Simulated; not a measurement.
# I6PdRb2, PBE: a self-consistent calculation at fixed positions

Program: an electronic-structure code (development build), plane waves with its own PAW datasets. The cell is strained, with displaced atoms. It was generated, and needn't be a real material.

## Input

Lengths are in Å, energies in eV and positions fractional. Keys for the starting density, mixing and convergence are left out.

```yaml
crystal:
  lattice:
    - [0.09951, 5.626327, 5.728919]
    - [5.733655, 0.280836, 5.547593]
    - [5.847651, 5.558997, 0.16684]
  atoms:
    - { symbol: I, position: [0.769587, 0.24193, 0.244011] }
    - { symbol: I, position: [0.241416, 0.753753, 0.235283] }
    - { symbol: I, position: [0.228708, 0.75533, 0.772736] }
    - { symbol: I, position: [0.765772, 0.246945, 0.751721] }
    - { symbol: I, position: [0.220073, 0.246445, 0.76305] }
    - { symbol: I, position: [0.744997, 0.773745, 0.248793] }
    - { symbol: Pd, position: [0.993668, 0.014787, 0.987863] }
    - { symbol: Rb, position: [0.249338, 0.252483, 0.236196] }
    - { symbol: Rb, position: [0.760163, 0.765197, 0.732205] }
kpoints:
  mp_grid: { grid: [3, 3, 3], shift: [0.0, 0.5, 0.0] }
magnetization:
  spin_polarized: false
scf:
  occupations: { method: fermi_dirac }
  lower_state_search: "off"
hamiltonian:
  pseudopotentials: { kind: paw }
  xc: pbe
basis:
  ecutwfc: 420
```

## Result

- Free energy: -58591.4479 eV per cell, -6510.1609 eV per atom (its zero depends on the PAW datasets)
- Energy extrapolated to zero smearing: -58591.4043 eV per cell
- Valence electrons: 138
- k-points at the start of the run: 14
- Spin: not polarised

Electrons near each atom are the smooth valence density's integral over a sphere (radii in Å: I 1.40, Pd 1.40, Rb 1.40). The spheres may overlap, only waves up to 11 Å⁻¹ are summed, and the values aren't ionic charges.

| Atom | Electrons |
|---|---|
| I 1 | 15.07 |
| I 2 | 15.08 |
| I 3 | 15.07 |
| I 4 | 15.12 |
| I 5 | 15.12 |
| I 6 | 15.08 |
| Pd 7 | 17.39 |
| Rb 8 | 7.44 |
| Rb 9 | 7.44 |

Long-wave Fourier components of the smooth valence density, as its integral over the cell times exp(-iG·r), in electrons:

| h k l | d, Å | Re | Im |
|---|---|---|---|
| 1 1 1 | 6.656 | 22.3 | 0.44 |
| 1 0 0 | 6.501 | 25.1 | 0.86 |
| 0 0 1 | 6.385 | 21.5 | 1.04 |
| 0 1 0 | 6.214 | 21.0 | -1.64 |
| 0 1 1 | 5.738 | 30.8 | -1.39 |
| 1 1 0 | 5.546 | 30.8 | -1.29 |
| 1 0 1 | 5.441 | 30.4 | 1.06 |
| 1 1 2 | 4.026 | 0.24 | 2.82 |
| 2 1 1 | 4.013 | 0.71 | -2.86 |
| 1 0 -1 | 3.997 | 0.81 | -8.53 |
| 1 2 1 | 3.979 | 0.27 | 0.98 |
| 1 -1 0 | 3.875 | -0.18 | 6.84 |
| 0 1 -1 | 3.767 | -0.34 | -0.79 |
| 1 2 2 | 3.487 | 17.4 | 0.24 |

This state isn't known to be the ground state.
